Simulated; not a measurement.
# Cl6Ir2, a composed functional: a self-consistent calculation at fixed positions

Program: an electronic-structure code (development build), plane waves with its own PAW datasets. The cell is a known structure type with other elements put in, at an estimated volume. It was generated, and needn't be a real material.

## Input

Lengths are in Å, energies in eV and positions fractional. Keys for the starting density, mixing and convergence are left out.

```yaml
crystal:
  lattice:
    - [3.011358, 5.212938, 0.0]
    - [3.011358, -5.212938, 0.0]
    - [2.007305, 0.0, -5.764184]
  atoms:
    - { symbol: Cl, position: [0.226, 0.226, 0.781] }
    - { symbol: Cl, position: [0.774, 0.774, 0.219] }
    - { symbol: Cl, position: [0.425, 0.075, 0.219] }
    - { symbol: Cl, position: [0.925, 0.575, 0.781] }
    - { symbol: Cl, position: [0.575, 0.925, 0.781] }
    - { symbol: Cl, position: [0.075, 0.425, 0.219] }
    - { symbol: Ir, position: [0.167, 0.833, 0.0] }
    - { symbol: Ir, position: [0.833, 0.167, 0.0] }
kpoints:
  mp_grid: { grid: [4, 4, 3], shift: [0.0, 0.0, 0.0] }
magnetization:
  spin_polarized: false
scf:
  occupations: { method: tetrahedron }
  lower_state_search: "off"
hamiltonian:
  pseudopotentials: { kind: paw }
  xc: { exchange: rpbe, correlation: pbe }
basis:
  ecutwfc: 420
```

## Result

- Free energy: -30400.5295 eV per cell, -3800.0662 eV per atom (its zero depends on the PAW datasets)
- Valence electrons: 76
- k-points at the start of the run: 17
- Spin: not polarised

Electrons near each atom are the smooth valence density's integral over a sphere (radii in Å: Cl 1.28, Ir 1.40). The spheres may overlap, only waves up to 11 Å⁻¹ are summed, and the values aren't ionic charges.

| Atom | Electrons |
|---|---|
| Cl 1 | 6.33 |
| Cl 2 | 6.33 |
| Cl 3 | 6.35 |
| Cl 4 | 6.35 |
| Cl 5 | 6.35 |
| Cl 6 | 6.35 |
| Ir 7 | 16.22 |
| Ir 8 | 16.22 |

Long-wave Fourier components of the smooth valence density, as its integral over the cell times exp(-iG·r), in electrons:

| h k l | d, Å | Re | Im |
|---|---|---|---|
| 0 0 1 | 5.764 | 35.5 | 0.00 |
| 1 -1 0 | 5.213 | -15.9 | 0.00 |
| 0 1 0 | 4.993 | 15.2 | 0.00 |
| 1 0 0 | 4.993 | 15.2 | 0.00 |
| 0 1 1 | 4.466 | 14.0 | 0.00 |
| 1 0 1 | 4.466 | 14.0 | 0.00 |
| 1 -1 1 | 3.866 | -12.3 | 0.00 |
| 1 -1 -1 | 3.866 | -12.3 | 0.00 |
| 0 1 -1 | 3.328 | 10.3 | 0.00 |
| 1 0 -1 | 3.328 | 10.3 | 0.00 |
| 1 1 1 | 2.967 | 17.7 | 0.00 |
| 1 -2 0 | 2.966 | -18.6 | 0.00 |
| 2 -1 0 | 2.966 | -18.6 | 0.00 |
| 0 1 2 | 2.882 | 8.71 | 0.00 |

This state isn't known to be the ground state.
